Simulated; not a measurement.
# Cl8Cd2Sr2, PBE: a self-consistent calculation at fixed positions

Program: an electronic-structure code (development build), plane waves with its own PAW datasets. The cell is a known structure type with other elements put in, then strained and with its atoms displaced. It was generated, and needn't be a real material.

## Input

Lengths are in Å, energies in eV and positions fractional. Keys for the starting density, mixing and convergence are left out.

```yaml
crystal:
  lattice:
    - [0.043139, 6.763809, 0.027829]
    - [6.609041, 0.043139, -0.00843]
    - [3.335109, 3.373701, -7.154969]
  atoms:
    - { symbol: Cl, position: [0.223274, 0.32018, 0.851791] }
    - { symbol: Cl, position: [0.053715, 0.188629, 0.340106] }
    - { symbol: Cl, position: [0.906818, 0.845024, 0.834852] }
    - { symbol: Cl, position: [0.580055, 0.479393, 0.348227] }
    - { symbol: Cl, position: [0.519639, 0.945031, 0.678449] }
    - { symbol: Cl, position: [0.71083, 0.078621, 0.143727] }
    - { symbol: Cl, position: [0.81056, 0.4017, 0.673952] }
    - { symbol: Cl, position: [0.160373, 0.792403, 0.157434] }
    - { symbol: Cd, position: [0.987804, 0.021337, 0.995091] }
    - { symbol: Cd, position: [0.781365, 0.215345, 0.520616] }
    - { symbol: Sr, position: [0.523909, 0.549527, 0.978343] }
    - { symbol: Sr, position: [0.252543, 0.712675, 0.5007] }
kpoints:
  mp_grid: { grid: [3, 3, 3], shift: [0.5, 0.0, 0.0] }
magnetization:
  spin_polarized: false
scf:
  occupations: { method: fermi_dirac }
  lower_state_search: "off"
hamiltonian:
  pseudopotentials: { kind: paw }
  xc: pbe
basis:
  ecutwfc: 420
```

## Result

- Free energy: -32246.8380 eV per cell, -2687.2365 eV per atom (its zero depends on the PAW datasets)
- Energy extrapolated to zero smearing: -32246.8380 eV per cell
- Valence electrons: 116
- k-points at the start of the run: 14
- Spin: not polarised

Electrons near each atom are the smooth valence density's integral over a sphere (radii in Å: Cl 1.28, Cd 1.40, Sr 1.40). The spheres may overlap, only waves up to 11 Å⁻¹ are summed, and the values aren't ionic charges.

| Atom | Electrons |
|---|---|
| Cl 1 | 6.42 |
| Cl 2 | 6.69 |
| Cl 3 | 6.33 |
| Cl 4 | 6.25 |
| Cl 5 | 6.46 |
| Cl 6 | 6.72 |
| Cl 7 | 6.39 |
| Cl 8 | 6.33 |
| Cd 9 | 19.76 |
| Cd 10 | 19.77 |
| Sr 11 | 7.94 |
| Sr 12 | 7.91 |

Long-wave Fourier components of the smooth valence density, as its integral over the cell times exp(-iG·r), in electrons:

| h k l | d, Å | Re | Im |
|---|---|---|---|
| 0 0 1 | 7.165 | 1.76 | 5.09 |
| 1 0 0 | 6.136 | 17.9 | 17.7 |
| 1 0 1 | 6.097 | 7.30 | -11.9 |
| 0 1 1 | 6.007 | 15.3 | 13.6 |
| 0 1 0 | 5.995 | 17.0 | -15.1 |
| 1 1 1 | 4.758 | -1.71 | -5.08 |
| 1 -1 0 | 4.697 | 1.92 | 14.3 |
| 1 1 0 | 3.970 | 44.5 | -2.05 |
| 1 1 2 | 3.956 | 43.9 | -4.42 |
| 1 -1 -1 | 3.942 | 42.0 | -0.94 |
| 1 0 -1 | 3.917 | 15.3 | -10.4 |
| 1 -1 1 | 3.914 | 40.3 | -4.17 |
| 1 0 2 | 3.886 | 20.8 | 12.3 |
| 0 1 2 | 3.876 | 11.8 | -17.8 |

This state isn't known to be the ground state.
